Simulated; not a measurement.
# Pb2Th2, a composed functional: a self-consistent calculation at fixed positions

Program: an electronic-structure code (development build), plane waves with its own PAW datasets. The cell is a known structure type with other elements put in, at an estimated volume. It was generated, and needn't be a real material.

## Input

Lengths are in Å, energies in eV and positions fractional. Keys for the starting density, mixing and convergence are left out.

```yaml
crystal:
  lattice:
    - [6.759447, 0.0, 0.0]
    - [0.0, 6.759447, 0.0]
    - [0.0, 0.0, 5.489181]
  atoms:
    - { symbol: Pb, position: [0.5, 0.5, 0.0] }
    - { symbol: Pb, position: [0.0, 0.0, 0.0] }
    - { symbol: Th, position: [0.0, 0.5, 0.5] }
    - { symbol: Th, position: [0.5, 0.0, 0.5] }
kpoints:
  mp_grid: { grid: [3, 3, 4], shift: [0.5, 0.5, 0.0] }
magnetization:
  spin_polarized: false
scf:
  occupations: { method: methfessel_paxton, width: 0.0101 }
  lower_state_search: "off"
hamiltonian:
  pseudopotentials: { kind: paw }
  xc:
    exchange: { pbe: { weight: 1.0, kappa: 1.254, mu: 0.1798 } }
    correlation: pbe
basis:
  ecutwfc: 420
```

## Result

- Free energy: -50012.0159 eV per cell, -12503.0040 eV per atom (its zero depends on the PAW datasets)
- Energy extrapolated to zero smearing: -50012.0157 eV per cell
- Valence electrons: 52
- k-points at the start of the run: 9
- Spin: not polarised

Electrons near each atom are the smooth valence density's integral over a sphere (radii in Å: Pb 1.40, Th 1.40). The spheres may overlap, only waves up to 11 Å⁻¹ are summed, and the values aren't ionic charges.

| Atom | Electrons |
|---|---|
| Pb 1 | 11.82 |
| Pb 2 | 11.82 |
| Th 3 | 8.29 |
| Th 4 | 8.29 |

Long-wave Fourier components of the smooth valence density, as its integral over the cell times exp(-iG·r), in electrons:

| h k l | d, Å | Re | Im |
|---|---|---|---|
| 0 0 1 | 5.489 | 6.64 | 0.00 |
| 1 1 0 | 4.780 | 7.19 | 0.00 |
| 1 -1 0 | 4.780 | 7.19 | 0.00 |
| 1 1 1 | 3.605 | 27.7 | 0.00 |
| 1 1 -1 | 3.605 | 27.7 | 0.00 |
| 1 -1 1 | 3.605 | 27.7 | 0.00 |
| 1 -1 -1 | 3.605 | 27.7 | 0.00 |
| 0 2 0 | 3.380 | 25.6 | 0.00 |
| 2 0 0 | 3.380 | 25.6 | 0.00 |
| 0 2 1 | 2.878 | 7.11 | 0.00 |
| 0 2 -1 | 2.878 | 7.11 | 0.00 |
| 2 0 1 | 2.878 | 7.11 | 0.00 |
| 2 0 -1 | 2.878 | 7.11 | 0.00 |
| 0 0 2 | 2.745 | 19.8 | 0.00 |

This state isn't known to be the ground state.
